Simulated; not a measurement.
# Be8, a composed functional: a self-consistent calculation at fixed positions

Program: an electronic-structure code (development build), plane waves with its own PAW datasets. The cell is a known structure type with other elements put in, at an estimated volume, with no exact symmetry. It was generated, and needn't be a real material.

## Input

Lengths are in Å, energies in eV and positions fractional. Keys for the starting density, mixing and convergence are left out.

```yaml
crystal:
  lattice:
    - [2.23505171, -0.0789967, -3.55107761]
    - [-2.30754382, 4.03111056, 0.04074457]
    - [2.34113365, 0.05653669, 3.61826327]
  atoms:
    - { symbol: Be, position: [0.020981, 0.3404, 0.270342] }
    - { symbol: Be, position: [0.061714, 0.85268, 0.312539] }
    - { symbol: Be, position: [0.555231, 0.338141, 0.808984] }
    - { symbol: Be, position: [0.589129, 0.87278, 0.811387] }
    - { symbol: Be, position: [0.447677, 0.173627, 0.215262] }
    - { symbol: Be, position: [0.450439, 0.667062, 0.217999] }
    - { symbol: Be, position: [0.925367, 0.128435, 0.691118] }
    - { symbol: Be, position: [0.968456, 0.667663, 0.703658] }
kpoints:
  mp_grid: { grid: [5, 5, 5], shift: [0.0, 0.5, 0.5] }
magnetization:
  spin_polarized: false
scf:
  occupations: { method: fermi_dirac }
  lower_state_search: "off"
hamiltonian:
  pseudopotentials: { kind: paw }
  xc: { exchange: pbe, correlation: pbe }
basis:
  ecutwfc: 420
```

## Result

- Free energy: -741.5415 eV per cell, -92.6927 eV per atom (its zero depends on the PAW datasets)
- Energy extrapolated to zero smearing: -741.5362 eV per cell
- Valence electrons: 16
- k-points at the start of the run: 63
- Spin: not polarised

Electrons near each atom are the smooth valence density's integral over a sphere (radii in Å: Be 1.31). The spheres may overlap, only waves up to 11 Å⁻¹ are summed, and the values aren't ionic charges.

| Atom | Electrons |
|---|---|
| Be 1 | 2.35 |
| Be 2 | 2.33 |
| Be 3 | 2.27 |
| Be 4 | 2.39 |
| Be 5 | 2.31 |
| Be 6 | 2.29 |
| Be 7 | 2.41 |
| Be 8 | 2.26 |

Long-wave Fourier components of the smooth valence density, as its integral over the cell times exp(-iG·r), in electrons:

| h k l | d, Å | Re | Im |
|---|---|---|---|
| 0 1 0 | 4.018 | 0.46 | -0.06 |
| 1 0 -1 | 3.582 | 0.38 | 0.01 |
| 0 0 1 | 3.531 | -0.01 | -0.11 |
| 0 1 -1 | 3.499 | -0.05 | -0.58 |
| 1 -1 0 | 3.477 | -0.13 | -0.04 |
| 1 0 0 | 3.401 | 0.10 | 0.36 |
| 1 -1 -1 | 2.725 | -0.04 | 0.04 |
| 1 1 -1 | 2.625 | 0.28 | 0.02 |
| 1 -1 1 | 2.287 | -0.07 | 0.08 |
| 0 1 1 | 2.221 | -0.07 | 0.02 |
| 1 -2 0 | 2.220 | 0.10 | 0.04 |
| 0 2 -1 | 2.198 | -0.06 | -0.09 |
| 1 1 0 | 2.161 | 0.07 | 0.13 |
| 1 0 -2 | 2.086 | 0.01 | 0.08 |

This state isn't known to be the ground state.
